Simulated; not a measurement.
# Eu2Ge2Cl2O8, r2SCAN: a self-consistent calculation at fixed positions

Program: an electronic-structure code (development build), plane waves with its own PAW datasets. The cell is a known structure type with other elements put in, at an estimated volume. It was generated, and needn't be a real material.

## Input

Lengths are in Å, energies in eV and positions fractional. Keys for the starting density, mixing and convergence are left out.

```yaml
crystal:
  lattice:
    - [5.566453, 0.0, 0.0]
    - [0.0, 5.685307, 0.0]
    - [-2.248727, 0.0, 7.003958]
  atoms:
    - { symbol: Eu, position: [0.2698, 0.96425, 0.94753] }
    - { symbol: Eu, position: [0.7302, 0.46425, 0.05247] }
    - { symbol: Ge, position: [0.72077, 0.99863, 0.82084] }
    - { symbol: Ge, position: [0.27923, 0.49863, 0.17916] }
    - { symbol: Cl, position: [0.2329, 0.9821, 0.4361] }
    - { symbol: Cl, position: [0.7671, 0.4821, 0.5639] }
    - { symbol: O, position: [0.4741, 0.2375, 0.7753] }
    - { symbol: O, position: [0.5259, 0.7375, 0.2247] }
    - { symbol: O, position: [0.4843, 0.228, 0.2084] }
    - { symbol: O, position: [0.5157, 0.728, 0.7916] }
    - { symbol: O, position: [0.9208, 0.0008, 0.6589] }
    - { symbol: O, position: [0.0792, 0.5008, 0.3411] }
    - { symbol: O, position: [0.0729, 0.5567, 0.927] }
    - { symbol: O, position: [0.9271, 0.0567, 0.073] }
kpoints:
  mp_grid: { grid: [4, 3, 3], shift: [0.5, 0.0, 0.0] }
magnetization:
  spin_polarized: false
scf:
  occupations: { method: fermi_dirac }
  lower_state_search: standard
hamiltonian:
  pseudopotentials: { kind: paw }
  xc: r2scan
basis:
  ecutwfc: 500
```

## Result

- Free energy: -32865.4776 eV per cell, -2347.5341 eV per atom (its zero depends on the PAW datasets)
- Energy extrapolated to zero smearing: -32865.1699 eV per cell
- Valence electrons: 124
- k-points at the start of the run: 12
- Spin: not polarised

Electrons near each atom are the smooth valence density's integral over a sphere (radii in Å: Eu 1.40, Ge 1.40, Cl 1.28, O 0.95). The spheres may overlap, only waves up to 11 Å⁻¹ are summed, and the values aren't ionic charges.

| Atom | Electrons |
|---|---|
| Eu 1 | 14.61 |
| Eu 2 | 14.61 |
| Ge 3 | 13.93 |
| Ge 4 | 13.93 |
| Cl 5 | 5.84 |
| Cl 6 | 5.84 |
| O 7 | 5.58 |
| O 8 | 5.58 |
| O 9 | 5.60 |
| O 10 | 5.60 |
| O 11 | 5.50 |
| O 12 | 5.50 |
| O 13 | 5.61 |
| O 14 | 5.61 |

Long-wave Fourier components of the smooth valence density, as its integral over the cell times exp(-iG·r), in electrons:

| h k l | d, Å | Re | Im |
|---|---|---|---|
| 0 0 1 | 7.004 | 36.2 | 0.00 |
| 1 0 0 | 5.300 | -8.81 | 0.00 |
| 1 0 -1 | 5.031 | 11.0 | 0.00 |
| 0 1 1 | 4.414 | -2.84 | 27.9 |
| 0 1 -1 | 4.414 | 2.84 | -27.9 |
| 1 1 0 | 3.877 | 4.88 | -1.31 |
| 1 -1 0 | 3.877 | -4.88 | -1.31 |
| 1 1 -1 | 3.768 | 5.91 | -2.12 |
| 1 -1 -1 | 3.768 | -5.91 | -2.12 |
| 1 0 1 | 3.715 | -22.1 | 0.00 |
| 0 0 2 | 3.502 | -5.82 | 0.00 |
| 1 0 -2 | 3.446 | 9.36 | 0.00 |
| 1 1 1 | 3.110 | 2.96 | -2.75 |
| 1 -1 1 | 3.110 | -2.96 | -2.75 |

This state isn't known to be the ground state.
